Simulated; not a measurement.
# Tl2Na6Ru4, r2SCAN: a self-consistent calculation at fixed positions

Program: an electronic-structure code (development build), plane waves with its own PAW datasets. The cell is a known structure type with other elements put in, then strained and with its atoms displaced. It was generated, and needn't be a real material.

## Input

Lengths are in Å, energies in eV and positions fractional. Keys for the starting density, mixing and convergence are left out.

```yaml
crystal:
  lattice:
    - [-0.044129, 0.060257, 6.780902]
    - [6.06539, -0.008383, -0.040827]
    - [3.046494, 6.327557, -3.355898]
  atoms:
    - { symbol: Tl, position: [0.994886, 0.9938, 0.000185] }
    - { symbol: Tl, position: [0.496204, 0.009981, 0.005041] }
    - { symbol: Na, position: [0.247295, 0.495761, 0.010776] }
    - { symbol: Na, position: [0.755455, 0.492413, 0.001491] }
    - { symbol: Ru, position: [0.152856, 0.128528, 0.269761] }
    - { symbol: Ru, position: [0.86389, 0.879087, 0.730067] }
    - { symbol: Ru, position: [0.366011, 0.384917, 0.737218] }
    - { symbol: Ru, position: [0.647585, 0.603872, 0.264171] }
    - { symbol: Na, position: [0.486372, 0.754421, 0.454944] }
    - { symbol: Na, position: [0.9985, 0.237163, 0.537915] }
    - { symbol: Na, position: [0.507178, 0.236835, 0.537383] }
    - { symbol: Na, position: [0.966688, 0.773532, 0.455987] }
kpoints:
  mp_grid: { grid: [3, 4, 3], shift: [0.0, 0.0, 0.0] }
magnetization:
  spin_polarized: false
scf:
  occupations: { method: fermi_dirac, width: 0.0155 }
  lower_state_search: "off"
hamiltonian:
  pseudopotentials: { kind: paw }
  xc: r2scan
basis:
  ecutwfc: 500
```

## Result

- Free energy: -55392.4926 eV per cell, -4616.0410 eV per atom (its zero depends on the PAW datasets)
- Energy extrapolated to zero smearing: -55392.4815 eV per cell
- Valence electrons: 144
- k-points at the start of the run: 19
- Spin: not polarised

Electrons near each atom are the smooth valence density's integral over a sphere (radii in Å: Tl 1.40, Na 1.40, Ru 1.40). The spheres may overlap, only waves up to 11 Å⁻¹ are summed, and the values aren't ionic charges.

| Atom | Electrons |
|---|---|
| Tl 1 | 11.76 |
| Tl 2 | 11.81 |
| Na 3 | 8.45 |
| Na 4 | 8.44 |
| Ru 5 | 15.16 |
| Ru 6 | 15.26 |
| Ru 7 | 15.29 |
| Ru 8 | 15.21 |
| Na 9 | 8.54 |
| Na 10 | 8.57 |
| Na 11 | 8.56 |
| Na 12 | 8.54 |

Long-wave Fourier components of the smooth valence density, as its integral over the cell times exp(-iG·r), in electrons:

| h k l | d, Å | Re | Im |
|---|---|---|---|
| 0 0 1 | 6.361 | 0.93 | -1.67 |
| 1 0 0 | 6.027 | -0.25 | 1.38 |
| 1 0 -1 | 5.940 | 0.52 | -2.01 |
| 0 1 0 | 5.480 | 6.04 | -2.10 |
| 0 1 1 | 5.469 | 8.09 | 0.67 |
| 1 -1 -1 | 4.550 | 0.45 | -1.22 |
| 1 1 0 | 4.491 | -2.98 | 1.27 |
| 1 -1 0 | 3.725 | 46.1 | -2.74 |
| 1 1 1 | 3.686 | -45.0 | 3.21 |
| 1 -1 -2 | 3.677 | -45.3 | 0.13 |
| 1 1 -1 | 3.652 | 44.3 | -1.31 |
| 1 0 1 | 3.624 | -0.56 | -0.67 |
| 1 0 -2 | 3.567 | 0.64 | 1.32 |
| 0 1 -1 | 3.479 | -6.77 | -1.57 |

This state isn't known to be the ground state.
